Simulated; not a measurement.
# NbPd3, a composed functional: a self-consistent calculation at fixed positions

Program: an electronic-structure code (development build), plane waves with its own PAW datasets. The cell matches entry 1522416 of the Crystallography Open Database, at 0.981 times its volume per atom.

## Input

Lengths are in Å, energies in eV and positions fractional. Keys for the starting density, mixing and convergence are left out.

```yaml
crystal:
  lattice:
    - [-1.9225164, 1.9225164, 3.95432313]
    - [1.9225164, -1.9225164, 3.95432313]
    - [1.9225164, 1.9225164, -3.95432313]
  atoms:
    - { symbol: Nb, position: [0.0, 0.0, 0.0], spin: 1.0 }
    - { symbol: Pd, position: [0.75, 0.25, 0.5], spin: 1.0 }
    - { symbol: Pd, position: [0.25, 0.75, 0.5], spin: 1.0 }
    - { symbol: Pd, position: [0.5, 0.5, 0.0], spin: 1.0 }
kpoints:
  mp_grid: { grid: [3, 3, 4], shift: [0, 0, 0] }
magnetization:
  spin_polarized: true
scf:
  occupations: { method: fermi_dirac }
hamiltonian:
  pseudopotentials: { kind: paw }
  xc: { preset: r2scan0, exx: 0.147 }
basis:
  ecutwfc: 500
```

## Result

The hybrid ran on the mesh above. Its free energy and density were then corrected to a 5×5×7 mesh, by adding the change that an r2SCAN run showed between the two meshes.

- Free energy: -25519.9725 eV per cell, -6379.9931 eV per atom (its zero depends on the PAW datasets)
- Valence electrons: 67
- k-points at the start of the run: 14
- Spin: collinear
- Total spin moment of the cell: about 0.1 μB

Electrons near each atom are the smooth valence density's integral over a sphere (radii in Å: Nb 1.40, Pd 1.40). The spheres may overlap, only waves up to 11 Å⁻¹ are summed, and the values aren't ionic charges. The spin moments are the program's own, from other spheres that don't overlap.

| Atom | Electrons | Spin moment, μB |
|---|---|---|
| Nb 1 | 11.26 | 0.05 |
| Pd 2 | 17.63 | 0.00 |
| Pd 3 | 17.63 | 0.00 |
| Pd 4 | 17.65 | 0.02 |

Long-wave Fourier components of the smooth valence density, as its integral over the cell times exp(-iG·r), in electrons:

| h k l | d, Å | Re | Im |
|---|---|---|---|
| 1 1 -1 | 3.954 | -5.32 | 0.00 |
| 0 1 0 | 3.458 | -5.21 | 0.00 |
| 0 1 -1 | 3.458 | -5.21 | 0.00 |
| 1 0 0 | 3.458 | -5.21 | 0.00 |
| 1 0 -1 | 3.458 | -5.21 | 0.00 |
| 0 0 1 | 2.719 | -4.79 | 0.00 |
| 1 -1 0 | 2.719 | -4.79 | 0.00 |
| 0 2 -1 | 2.240 | 30.4 | 0.00 |
| 1 1 0 | 2.240 | 30.4 | 0.00 |
| 1 1 -2 | 2.240 | 30.4 | 0.00 |
| 2 0 -1 | 2.240 | 30.4 | 0.00 |
| 1 2 -2 | 2.174 | -4.10 | 0.00 |
| 1 2 -1 | 2.174 | -4.10 | 0.00 |
| 2 1 -2 | 2.174 | -4.10 | 0.00 |

This state isn't known to be the ground state.
